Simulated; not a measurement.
# BeSe, PBE: a self-consistent calculation at fixed positions

Program: an electronic-structure code (development build), plane waves with its own PAW datasets. The cell matches entry 9008837 of the Crystallography Open Database, at 1.046 times its volume per atom.

## Input

Lengths are in Å, energies in eV and positions fractional. Keys for the starting density, mixing and convergence are left out.

```yaml
crystal:
  lattice:
    - [0.0, 2.573591, 2.573591]
    - [2.573591, 0.0, 2.573591]
    - [2.573591, 2.573591, 0.0]
  atoms:
    - { symbol: Be, position: [0.0, 0.0, 0.0] }
    - { symbol: Se, position: [0.25, 0.25, 0.25] }
kpoints:
  mp_grid: { grid: [6, 6, 6], shift: [0.0, 0.0, 0.0] }
magnetization:
  spin_polarized: false
scf:
  occupations: { method: fermi_dirac }
  lower_state_search: "off"
hamiltonian:
  pseudopotentials: { kind: paw }
  xc: pbe
basis:
  ecutwfc: 420
```

## Result

- Free energy: -5563.4307 eV per cell, -2781.7154 eV per atom (its zero depends on the PAW datasets)
- Energy extrapolated to zero smearing: -5563.4307 eV per cell
- Valence electrons: 18
- k-points at the start of the run: 16
- Spin: not polarised

Electrons near each atom are the smooth valence density's integral over a sphere (radii in Å: Be 1.31, Se 1.40). The spheres may overlap, only waves up to 11 Å⁻¹ are summed, and the values aren't ionic charges.

| Atom | Electrons |
|---|---|
| Be 1 | 2.16 |
| Se 2 | 15.26 |

Long-wave Fourier components of the smooth valence density, as its integral over the cell times exp(-iG·r), in electrons:

| h k l | d, Å | Re | Im |
|---|---|---|---|
| 0 1 0 | 2.972 | 0.54 | -10.9 |
| 1 0 0 | 2.972 | 0.54 | -10.9 |
| 1 1 1 | 2.972 | 0.54 | 10.9 |
| 0 0 1 | 2.972 | 0.54 | -10.9 |
| 0 1 1 | 2.574 | -9.45 | 0.00 |
| 1 0 1 | 2.574 | -9.45 | 0.00 |
| 1 1 0 | 2.574 | -9.45 | 0.00 |
| 1 -1 0 | 1.820 | 7.02 | 0.00 |
| 1 2 1 | 1.820 | 7.02 | 0.00 |
| 2 1 1 | 1.820 | 7.02 | 0.00 |
| 0 1 -1 | 1.820 | 7.02 | 0.00 |
| 1 0 -1 | 1.820 | 7.02 | 0.00 |
| 1 1 2 | 1.820 | 7.02 | 0.00 |
| 0 2 1 | 1.552 | -0.11 | 5.80 |

This state isn't known to be the ground state.
